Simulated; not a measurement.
# Os4Th2, a composed functional: a self-consistent calculation at fixed positions

Program: an electronic-structure code (development build), plane waves with its own PAW datasets. The cell is disordered. It was generated, and needn't be a real material.

## Input

Lengths are in Å, energies in eV and positions fractional. Keys for the starting density, mixing and convergence are left out.

```yaml
crystal:
  lattice:
    - [4.604498, 0.428031, 0.286947]
    - [-0.942437, 4.72079, 0.081316]
    - [0.216426, 0.943338, 5.254671]
  atoms:
    - { symbol: Os, position: [0.652538, 0.762525, 0.605066] }
    - { symbol: Os, position: [0.850199, 0.051239, 0.139634] }
    - { symbol: Os, position: [0.122737, 0.668667, 0.747525] }
    - { symbol: Os, position: [0.972428, 0.21408, 0.52762] }
    - { symbol: Th, position: [0.383445, 0.617599, 0.199479] }
    - { symbol: Th, position: [0.43111, 0.198093, 0.8193] }
kpoints:
  mp_grid: { grid: [4, 4, 4], shift: [0.5, 0.0, 0.5] }
magnetization:
  spin_polarized: false
scf:
  occupations: { method: fermi_dirac }
  lower_state_search: "off"
hamiltonian:
  pseudopotentials: { kind: paw }
  xc: { exchange: r2scan, correlation: pbesol }
basis:
  ecutwfc: 500
```

## Result

- Free energy: -72158.2550 eV per cell, -12026.3758 eV per atom (its zero depends on the PAW datasets)
- Energy extrapolated to zero smearing: -72158.1616 eV per cell
- Valence electrons: 88
- k-points at the start of the run: 32
- Spin: not polarised

Electrons near each atom are the smooth valence density's integral over a sphere (radii in Å: Os 1.40, Th 1.40). The spheres may overlap, only waves up to 11 Å⁻¹ are summed, and the values aren't ionic charges.

| Atom | Electrons |
|---|---|
| Os 1 | 15.54 |
| Os 2 | 15.10 |
| Os 3 | 15.30 |
| Os 4 | 15.31 |
| Th 5 | 8.91 |
| Th 6 | 9.17 |

Long-wave Fourier components of the smooth valence density, as its integral over the cell times exp(-iG·r), in electrons:

| h k l | d, Å | Re | Im |
|---|---|---|---|
| 0 0 1 | 5.203 | -9.21 | 13.1 |
| 0 1 0 | 4.696 | 6.53 | 5.24 |
| 1 0 0 | 4.564 | 9.46 | 5.89 |
| 0 1 1 | 3.886 | -5.47 | -8.56 |
| 1 0 1 | 3.695 | 2.28 | -5.13 |
| 1 -1 0 | 3.503 | 2.76 | 24.3 |
| 1 0 -1 | 3.216 | -10.9 | -4.60 |
| 0 1 -1 | 3.189 | 11.4 | 5.47 |
| 1 1 0 | 3.083 | 6.80 | 3.98 |
| 1 -1 -1 | 2.961 | -14.9 | -1.90 |
| 1 1 1 | 2.957 | 4.48 | 2.99 |
| 1 -1 1 | 2.854 | 6.60 | -14.1 |
| 0 0 2 | 2.601 | -3.93 | -17.5 |
| 0 1 2 | 2.492 | 10.2 | -16.9 |

This state isn't known to be the ground state.
